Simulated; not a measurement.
# Ge2Zn2P4, RPBE: a self-consistent calculation at fixed positions

Program: an electronic-structure code (development build), plane waves with its own PAW datasets. The cell matches entry 2310649 of the Crystallography Open Database, at 1.020 times its volume per atom.

## Input

Lengths are in Å, energies in eV and positions fractional. Keys for the starting density, mixing and convergence are left out.

```yaml
crystal:
  lattice:
    - [0.0, 5.496628, 0.0]
    - [5.496628, 0.0, 0.0]
    - [2.748314, 2.748314, -5.416092]
  atoms:
    - { symbol: Ge, position: [0.5, 0.5, 0.0] }
    - { symbol: Ge, position: [0.25, 0.75, 0.5] }
    - { symbol: Zn, position: [0.0, 0.0, 0.0] }
    - { symbol: Zn, position: [0.75, 0.25, 0.5] }
    - { symbol: P, position: [0.375, 0.389, 0.75] }
    - { symbol: P, position: [0.611, 0.125, 0.25] }
    - { symbol: P, position: [0.875, 0.861, 0.75] }
    - { symbol: P, position: [0.139, 0.625, 0.25] }
kpoints:
  mp_grid: { grid: [4, 4, 4], shift: [0.0, 0.0, 0.5] }
magnetization:
  spin_polarized: false
scf:
  occupations: { method: cold, width: 0.0542 }
  lower_state_search: "off"
hamiltonian:
  pseudopotentials: { kind: paw }
  xc: rpbe
basis:
  ecutwfc: 420
```

## Result

- Free energy: -18287.8037 eV per cell, -2285.9755 eV per atom (its zero depends on the PAW datasets)
- Energy extrapolated to zero smearing: -18287.8037 eV per cell
- Valence electrons: 72
- k-points at the start of the run: 11
- Spin: not polarised

Electrons near each atom are the smooth valence density's integral over a sphere (radii in Å: Ge 1.40, Zn 1.40, P 1.39). The spheres may overlap, only waves up to 11 Å⁻¹ are summed, and the values aren't ionic charges.

| Atom | Electrons |
|---|---|
| Ge 1 | 13.24 |
| Ge 2 | 13.24 |
| Zn 3 | 11.42 |
| Zn 4 | 11.42 |
| P 5 | 4.66 |
| P 6 | 4.66 |
| P 7 | 4.66 |
| P 8 | 4.66 |

Long-wave Fourier components of the smooth valence density, as its integral over the cell times exp(-iG·r), in electrons:

| h k l | d, Å | Re | Im |
|---|---|---|---|
| 0 1 0 | 4.902 | -1.95 | 1.95 |
| 0 1 1 | 4.902 | -1.95 | -1.95 |
| 1 0 0 | 4.902 | -1.95 | -1.95 |
| 1 0 1 | 4.902 | -1.95 | 1.95 |
| 1 1 0 | 3.158 | 37.1 | 8.03 |
| 1 1 2 | 3.158 | 37.1 | -8.03 |
| 1 -1 1 | 3.158 | 37.1 | 8.03 |
| 1 -1 -1 | 3.158 | 37.1 | -8.03 |
| 0 1 2 | 3.018 | -0.92 | 0.92 |
| 0 1 -1 | 3.018 | -0.92 | -0.92 |
| 1 0 2 | 3.018 | -0.92 | -0.92 |
| 1 0 -1 | 3.018 | -0.92 | 0.92 |
| 0 2 1 | 2.748 | 28.6 | 0.00 |
| 2 0 1 | 2.748 | 28.6 | 0.00 |

This state isn't known to be the ground state.
